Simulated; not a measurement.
# Eu3Ge6Al6H8S4, RPBE: a self-consistent calculation at fixed positions

Program: an electronic-structure code (development build), plane waves with its own PAW datasets. The cell is a stack of two films. It was generated, and needn't be a real material.

## Input

Lengths are in Å, energies in eV and positions fractional. Keys for the starting density, mixing and convergence are left out.

```yaml
crystal:
  lattice:
    - [4.061051, -0.014346, 0.01706]
    - [2.018101, 3.533429, -0.009523]
    - [0.148457, -0.181403, 34.956815]
  atoms:
    - { symbol: Eu, position: [0.392898, 0.727499, 0.103537] }
    - { symbol: Eu, position: [0.399464, 0.723932, 0.3128] }
    - { symbol: Eu, position: [0.390766, 0.731915, 0.518547] }
    - { symbol: Ge, position: [0.718991, 0.057037, 0.160022] }
    - { symbol: Ge, position: [0.727813, 0.073418, 0.368026] }
    - { symbol: Ge, position: [0.730886, 0.075629, 0.576504] }
    - { symbol: Ge, position: [0.061273, 0.405376, 0.048763] }
    - { symbol: Ge, position: [0.06006, 0.401672, 0.256599] }
    - { symbol: Ge, position: [0.07929, 0.407821, 0.464415] }
    - { symbol: Al, position: [0.716821, 0.073354, 0.027289] }
    - { symbol: Al, position: [0.718209, 0.0754, 0.236394] }
    - { symbol: Al, position: [0.714015, 0.069169, 0.4442] }
    - { symbol: Al, position: [0.054706, 0.40796, 0.178533] }
    - { symbol: Al, position: [0.046216, 0.408044, 0.388053] }
    - { symbol: Al, position: [0.047156, 0.400454, 0.595631] }
    - { symbol: H, position: [3.3e-05, 0.462272, 0.701173] }
    - { symbol: H, position: [0.336818, 0.793242, 0.794308] }
    - { symbol: H, position: [0.649776, 0.118039, 0.883316] }
    - { symbol: H, position: [0.980588, 0.465194, 0.972296] }
    - { symbol: H, position: [0.332499, 0.787406, 0.657347] }
    - { symbol: H, position: [0.666388, 0.127138, 0.748874] }
    - { symbol: H, position: [0.999038, 0.457159, 0.838427] }
    - { symbol: H, position: [0.352754, 0.786998, 0.927969] }
    - { symbol: S, position: [0.686938, 0.104001, 0.679951] }
    - { symbol: S, position: [0.995395, 0.457958, 0.769871] }
    - { symbol: S, position: [0.352616, 0.783732, 0.858818] }
    - { symbol: S, position: [0.667842, 0.122839, 0.948715] }
kpoints:
  mp_grid: { grid: [5, 5, 1], shift: [0.0, 0.0, 0.5] }
magnetization:
  spin_polarized: false
scf:
  occupations: { method: fermi_dirac }
  lower_state_search: "off"
hamiltonian:
  pseudopotentials: { kind: paw }
  xc: rpbe
basis:
  ecutwfc: 420
```

## Result

- Free energy: -59096.4563 eV per cell, -2188.7576 eV per atom (its zero depends on the PAW datasets)
- Energy extrapolated to zero smearing: -59095.1216 eV per cell
- Valence electrons: 185
- k-points at the start of the run: 13
- Spin: not polarised

Electrons near each atom are the smooth valence density's integral over a sphere (radii in Å: Eu 1.40, Ge 1.40, Al 1.40, H 0.66, S 1.32). The spheres may overlap, only waves up to 11 Å⁻¹ are summed, and the values aren't ionic charges.

| Atom | Electrons |
|---|---|
| Eu 1 | 14.78 |
| Eu 2 | 14.79 |
| Eu 3 | 14.77 |
| Ge 4 | 13.28 |
| Ge 5 | 13.27 |
| Ge 6 | 13.17 |
| Ge 7 | 13.18 |
| Ge 8 | 13.25 |
| Ge 9 | 13.28 |
| Al 10 | 2.03 |
| Al 11 | 2.20 |
| Al 12 | 2.23 |
| Al 13 | 2.21 |
| Al 14 | 2.21 |
| Al 15 | 2.02 |
| H 16 | 0.40 |
| H 17 | 0.40 |
| H 18 | 0.40 |
| H 19 | 0.42 |
| H 20 | 0.42 |
| H 21 | 0.39 |
| H 22 | 0.40 |
| H 23 | 0.40 |
| S 24 | 4.84 |
| S 25 | 4.83 |
| S 26 | 4.83 |
| S 27 | 4.91 |

Long-wave Fourier components of the smooth valence density, as its integral over the cell times exp(-iG·r), in electrons:

| h k l | d, Å | Re | Im |
|---|---|---|---|
| 0 0 1 | 34.955 | -17.9 | -44.4 |
| 0 0 2 | 17.477 | 13.7 | -12.4 |
| 0 0 3 | 11.652 | -9.54 | -4.91 |
| 0 0 4 | 8.739 | 0.49 | -28.7 |
| 0 0 5 | 6.991 | -23.2 | 8.77 |
| 0 0 6 | 5.826 | 1.07 | 0.90 |
| 0 0 7 | 4.994 | -0.15 | -2.28 |
| 0 0 8 | 4.369 | -2.49 | 1.58 |
| 0 0 9 | 3.884 | -8.99 | -21.4 |
| 0 1 0 | 3.540 | 0.14 | -2.57 |
| 1 0 0 | 3.533 | -1.16 | 2.81 |
| 0 1 -1 | 3.526 | -7.72 | -4.35 |
| 1 0 1 | 3.520 | -0.79 | -6.26 |
| 0 1 1 | 3.519 | -5.42 | 5.04 |

This state isn't known to be the ground state.
